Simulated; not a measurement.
# Ba2YMoO6, PBE: a self-consistent calculation at fixed positions

Program: an electronic-structure code (development build), plane waves with its own PAW datasets. The cell is a known structure type with other elements put in, then strained and with its atoms displaced. It was generated, and needn't be a real material.

## Input

Lengths are in Å, energies in eV and positions fractional. Keys for the starting density, mixing and convergence are left out.

```yaml
crystal:
  lattice:
    - [0.013789, 4.202397, 4.211606]
    - [4.244644, -0.013416, 4.238812]
    - [4.235879, 4.220838, -0.004652]
  atoms:
    - { symbol: Ba, position: [0.259726, 0.290421, 0.270122] }
    - { symbol: Ba, position: [0.756597, 0.722397, 0.794368] }
    - { symbol: "Y", position: [0.002876, 0.958984, 0.989647] }
    - { symbol: Mo, position: [0.467144, 0.473453, 0.526604] }
    - { symbol: O, position: [0.748803, 0.270399, 0.273157] }
    - { symbol: O, position: [0.253303, 0.717351, 0.280127] }
    - { symbol: O, position: [0.266356, 0.707756, 0.768627] }
    - { symbol: O, position: [0.725402, 0.292353, 0.731332] }
    - { symbol: O, position: [0.172645, 0.33192, 0.763456] }
    - { symbol: O, position: [0.718836, 0.656947, 0.355419] }
kpoints:
  mp_grid: { grid: [4, 4, 4], shift: [0.5, 0.5, 0.5] }
magnetization:
  spin_polarized: false
scf:
  occupations: { method: fermi_dirac }
  lower_state_search: "off"
hamiltonian:
  pseudopotentials: { kind: paw }
  xc: pbe
basis:
  ecutwfc: 420
```

## Result

- Free energy: -24118.3683 eV per cell, -2411.8368 eV per atom (its zero depends on the PAW datasets)
- Energy extrapolated to zero smearing: -24118.2892 eV per cell
- Valence electrons: 81
- k-points at the start of the run: 32
- Spin: not polarised

Electrons near each atom are the smooth valence density's integral over a sphere (radii in Å: Ba 1.40, Y 1.40, Mo 1.40, O 0.95). The spheres may overlap, only waves up to 11 Å⁻¹ are summed, and the values aren't ionic charges.

| Atom | Electrons |
|---|---|
| Ba 1 | 7.42 |
| Ba 2 | 7.43 |
| Y 3 | 9.15 |
| Mo 4 | 13.67 |
| O 5 | 5.66 |
| O 6 | 5.72 |
| O 7 | 5.76 |
| O 8 | 5.69 |
| O 9 | 5.75 |
| O 10 | 5.72 |

Long-wave Fourier components of the smooth valence density, as the integral over the cell of the density times exp(-iG·r), in electrons:

| h k l | d, Å | Re | Im |
|---|---|---|---|
| 0 1 0 | 4.899 | -16.1 | 0.07 |
| 0 0 1 | 4.886 | -6.45 | 3.27 |
| 1 1 1 | 4.878 | -4.16 | -0.15 |
| 1 0 0 | 4.857 | -2.73 | -1.73 |
| 0 1 1 | 4.233 | 15.8 | 1.48 |
| 1 1 0 | 4.227 | 17.4 | 3.34 |
| 1 0 1 | 4.218 | 16.0 | 1.01 |
| 1 2 1 | 2.999 | 10.6 | 3.33 |
| 0 1 -1 | 2.997 | 13.5 | 3.83 |
| 1 1 2 | 2.990 | 9.04 | -1.79 |
| 1 -1 0 | 2.986 | 8.56 | 1.12 |
| 1 0 -1 | 2.983 | 12.2 | -2.39 |
| 2 1 1 | 2.975 | 9.59 | -2.83 |
| 1 2 0 | 2.558 | 0.88 | 0.91 |

This state isn't known to be the ground state.
